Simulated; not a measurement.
# Sb4Se4I4, PBE: a self-consistent calculation at fixed positions

Program: an electronic-structure code (development build), plane waves with its own PAW datasets. The cell is strained, with displaced atoms. It was generated, and needn't be a real material.

## Input

Lengths are in Å, energies in eV and positions fractional. Keys for the starting density, mixing and convergence are left out.

```yaml
crystal:
  lattice:
    - [8.688926, 0.019, -0.053853]
    - [0.009015, 4.106352, 0.006744]
    - [-0.064465, 0.017014, 10.287257]
  atoms:
    - { symbol: Sb, position: [0.107425, 0.279317, 0.115109] }
    - { symbol: Sb, position: [0.383878, 0.700649, 0.626727] }
    - { symbol: Sb, position: [0.607193, 0.237065, 0.371284] }
    - { symbol: Sb, position: [0.912219, 0.76944, 0.885274] }
    - { symbol: Se, position: [0.843959, 0.265859, 0.037193] }
    - { symbol: Se, position: [0.667483, 0.775043, 0.539876] }
    - { symbol: Se, position: [0.333815, 0.226422, 0.440991] }
    - { symbol: Se, position: [0.173606, 0.747515, 0.94662] }
    - { symbol: I, position: [0.499405, 0.215985, 0.823877] }
    - { symbol: I, position: [0.973214, 0.727991, 0.337005] }
    - { symbol: I, position: [0.041304, 0.276935, 0.674216] }
    - { symbol: I, position: [0.482911, 0.700519, 0.179403] }
kpoints:
  mp_grid: { grid: [2, 5, 2], shift: [0.0, 0.5, 0.0] }
magnetization:
  spin_polarized: false
scf:
  occupations: { method: fermi_dirac }
  lower_state_search: "off"
hamiltonian:
  pseudopotentials: { kind: paw }
  xc: pbe
basis:
  ecutwfc: 420
```

## Result

- Free energy: -77867.9125 eV per cell, -6488.9927 eV per atom (its zero depends on the PAW datasets)
- Energy extrapolated to zero smearing: -77867.9119 eV per cell
- Valence electrons: 192
- k-points at the start of the run: 12
- Spin: not polarised

Electrons near each atom are the smooth valence density's integral over a sphere (radii in Å: Sb 1.40, Se 1.40, I 1.40). The spheres may overlap, only waves up to 11 Å⁻¹ are summed, and the values aren't ionic charges.

| Atom | Electrons |
|---|---|
| Sb 1 | 13.03 |
| Sb 2 | 12.91 |
| Sb 3 | 13.05 |
| Sb 4 | 13.15 |
| Se 5 | 15.17 |
| Se 6 | 15.02 |
| Se 7 | 15.03 |
| Se 8 | 15.16 |
| I 9 | 15.09 |
| I 10 | 15.04 |
| I 11 | 15.06 |
| I 12 | 15.10 |

Long-wave Fourier components of the smooth valence density, as its integral over the cell times exp(-iG·r), in electrons:

| h k l | d, Å | Re | Im |
|---|---|---|---|
| 0 0 1 | 10.287 | 0.10 | -0.01 |
| 1 0 0 | 8.688 | 1.08 | -5.92 |
| 1 0 -1 | 6.679 | 24.7 | -4.27 |
| 1 0 1 | 6.597 | 36.0 | 0.82 |
| 0 0 2 | 5.143 | 15.7 | 6.43 |
| 1 0 -2 | 4.450 | 14.1 | 3.47 |
| 1 0 2 | 4.402 | -1.34 | 4.10 |
| 2 0 0 | 4.344 | 34.8 | 1.48 |
| 0 1 0 | 4.106 | -5.71 | -0.59 |
| 2 0 -1 | 4.020 | 7.52 | 3.00 |
| 2 0 1 | 3.984 | -1.06 | 2.75 |
| 0 1 1 | 3.818 | -3.28 | 2.98 |
| 0 1 -1 | 3.809 | -1.59 | -6.03 |
| 1 1 0 | 3.719 | -6.39 | 5.40 |

This state isn't known to be the ground state.
